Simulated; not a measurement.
# Ag4Yb2, a composed functional: a self-consistent calculation at fixed positions

Program: an electronic-structure code (development build), plane waves with its own PAW datasets. The cell is strained, with displaced atoms. It was generated, and needn't be a real material.

## Input

Lengths are in Å, energies in eV and positions fractional. Keys for the starting density, mixing and convergence are left out.

```yaml
crystal:
  lattice:
    - [-2.311645, 3.643655, 4.044835]
    - [4.69138, -0.006589, 0.044694]
    - [2.301484, 3.594987, -4.007767]
  atoms:
    - { symbol: Ag, position: [0.229043, 0.252978, 0.867085] }
    - { symbol: Ag, position: [0.61678, 0.200187, 0.24486] }
    - { symbol: Ag, position: [0.785107, 0.822775, 0.080602] }
    - { symbol: Ag, position: [0.377003, 0.821802, 0.730397] }
    - { symbol: Yb, position: [0.907115, 0.665381, 0.664965] }
    - { symbol: Yb, position: [0.080566, 0.315002, 0.321045] }
kpoints:
  mp_grid: { grid: [2, 3, 2], shift: [0, 0, 0] }
magnetization:
  spin_polarized: false
scf:
  occupations: { method: fermi_dirac }
hamiltonian:
  pseudopotentials: { kind: paw }
  xc:
    exchange: pbe
    correlation: pbe
    exx: { coeff: 0.196, omega: 0.228 }
basis:
  ecutwfc: 420
```

## Result

The hybrid ran on the mesh above. Its free energy and density were then corrected to a 4×5×4 mesh, by adding the change that a PBE run showed between the two meshes.

- Free energy: -57958.6714 eV per cell, -9659.7786 eV per atom (its zero depends on the PAW datasets)
- Valence electrons: 124
- k-points at the start of the run: 8
- Spin: not polarised

Electrons near each atom are the smooth valence density's integral over a sphere (radii in Å: Ag 1.40, Yb 1.40). The spheres may overlap, only waves up to 11 Å⁻¹ are summed, and the values aren't ionic charges.

| Atom | Electrons |
|---|---|
| Ag 1 | 18.31 |
| Ag 2 | 18.18 |
| Ag 3 | 18.20 |
| Ag 4 | 18.30 |
| Yb 5 | 22.21 |
| Yb 6 | 22.23 |

Long-wave Fourier components of the smooth valence density, as its integral over the cell times exp(-iG·r), in electrons:

| h k l | d, Å | Re | Im |
|---|---|---|---|
| 1 0 0 | 5.424 | 17.3 | 0.65 |
| 0 0 1 | 5.369 | 4.49 | 3.26 |
| 0 1 0 | 4.093 | 0.37 | -3.39 |
| 1 0 -1 | 4.048 | -31.5 | 4.08 |
| 1 -1 -1 | 4.025 | 1.86 | 3.14 |
| 1 -1 0 | 3.942 | 5.09 | 3.27 |
| 0 1 1 | 3.931 | -26.4 | -4.22 |
| 1 0 1 | 3.619 | 10.5 | 1.97 |
| 1 1 0 | 2.851 | -39.6 | 3.06 |
| 0 1 -1 | 2.839 | 44.0 | 1.51 |
| 2 -1 -1 | 2.809 | -37.2 | 1.28 |
| 1 -1 -2 | 2.790 | 49.7 | -4.72 |
| 1 1 1 | 2.715 | 8.04 | 1.62 |
| 2 0 0 | 2.712 | -6.01 | 3.10 |

This state isn't known to be the ground state.
